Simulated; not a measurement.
# Ti4O12Ba4, PBE +U: a self-consistent calculation at fixed positions

Program: an electronic-structure code (development build), plane waves with its own PAW datasets. The cell is a crystal's, with a point defect. It was generated, and needn't be a real material.

## Input

Lengths are in Å, energies in eV and positions fractional. Keys for the starting density, mixing and convergence are left out.

```yaml
crystal:
  lattice:
    - [3.96428879, 3.96428879, 0.0]
    - [-3.96428879, 3.96428879, 0.0]
    - [0.0, 0.0, 7.92857759]
  atoms:
    - { symbol: Ti, position: [0.0, 0.0, 0.0], spin: 1.0 }
    - { symbol: Ti, position: [0.0, 0.0, 0.5] }
    - { symbol: Ti, position: [0.5, 0.5, 0.0] }
    - { symbol: Ti, position: [0.5, 0.5, 0.5] }
    - { symbol: O, position: [0.263925383, 0.736074617, 0.0] }
    - { symbol: O, position: [0.25, 0.75, 0.5] }
    - { symbol: O, position: [0.736074617, 0.263925383, 0.0] }
    - { symbol: O, position: [0.75, 0.25, 0.5] }
    - { symbol: O, position: [0.263925383, 0.263925383, 0.0] }
    - { symbol: O, position: [0.25, 0.25, 0.5] }
    - { symbol: O, position: [0.736074617, 0.736074617, 0.0] }
    - { symbol: O, position: [0.75, 0.75, 0.5] }
    - { symbol: O, position: [0.0, 0.0, 0.263925383] }
    - { symbol: O, position: [0.0, 0.0, 0.736074617] }
    - { symbol: O, position: [0.5, 0.5, 0.25] }
    - { symbol: O, position: [0.5, 0.5, 0.75] }
    - { symbol: Ba, position: [0.5, 0.0, 0.25] }
    - { symbol: Ba, position: [0.5, 0.0, 0.75] }
    - { symbol: Ba, position: [0.0, 0.5, 0.25] }
    - { symbol: Ba, position: [0.0, 0.5, 0.75] }
kpoints:
  mp_grid: { grid: [3, 3, 3], shift: [0.5, 0.5, 0.0] }
magnetization:
  spin_polarized: true
scf:
  occupations: { method: fermi_dirac }
hamiltonian:
  pseudopotentials: { kind: paw }
  xc: pbe
  hubbard:
    projectors: all-electron-ortho-atomic
    sites: [{ species: Ti, l: d, u_eff: 5.66 }]
basis:
  ecutwfc: 420
total_charge: -1
```

## Result

- Free energy: -40605.2153 eV per cell, -2030.2608 eV per atom (its zero depends on the PAW datasets)
- Energy extrapolated to zero smearing: -40605.2153 eV per cell
- Valence electrons: 161
- k-points at the start of the run: 14 (the crystal's symmetry wasn't imposed)
- Spin: collinear
- Total spin moment of the cell: about 1.0 μB

Electrons near each atom are the smooth valence density's integral over a sphere (radii in Å: Ti 1.40, O 0.95, Ba 1.40). The spheres may overlap, only waves up to 11 Å⁻¹ are summed, and the values aren't ionic charges. The spin moments are the program's own, from other spheres that don't overlap.

| Atom | Electrons | Spin moment, μB |
|---|---|---|
| Ti 1 | 11.20 | 0.73 |
| Ti 2 | 12.13 | 0.01 |
| Ti 3 | 12.50 | 0.01 |
| Ti 4 | 11.75 | 0.01 |
| O 5 | 5.79 | -0.01 |
| O 6 | 5.78 | 0.00 |
| O 7 | 5.79 | -0.01 |
| O 8 | 5.78 | 0.00 |
| O 9 | 5.79 | -0.01 |
| O 10 | 5.78 | 0.00 |
| O 11 | 5.79 | -0.01 |
| O 12 | 5.78 | 0.00 |
| O 13 | 5.79 | 0.00 |
| O 14 | 5.79 | 0.00 |
| O 15 | 5.78 | 0.00 |
| O 16 | 5.78 | 0.00 |
| Ba 17 | 7.50 | 0.00 |
| Ba 18 | 7.50 | 0.00 |
| Ba 19 | 7.50 | 0.00 |
| Ba 20 | 7.50 | 0.00 |

Long-wave Fourier components of the smooth valence density, as its integral over the cell times exp(-iG·r), in electrons:

| h k l | d, Å | Re | Im |
|---|---|---|---|
| 0 0 1 | 7.929 | -0.94 | 0.00 |
| 0 1 0 | 5.606 | -1.95 | 0.00 |
| 1 0 0 | 5.606 | -1.91 | 0.00 |
| 0 1 1 | 4.578 | -2.84 | 0.00 |
| 0 1 -1 | 4.578 | -2.84 | 0.00 |
| 1 0 1 | 4.578 | -2.81 | 0.00 |
| 1 0 -1 | 4.578 | -2.81 | 0.00 |
| 0 0 2 | 3.964 | 34.1 | 0.00 |
| 1 1 0 | 3.964 | 34.1 | 0.00 |
| 1 -1 0 | 3.964 | 34.1 | 0.00 |
| 1 1 1 | 3.546 | -0.62 | 0.00 |
| 1 1 -1 | 3.546 | -0.62 | 0.00 |
| 1 -1 1 | 3.546 | -0.62 | 0.00 |
| 1 -1 -1 | 3.546 | -0.62 | 0.00 |

This state isn't known to be the ground state.
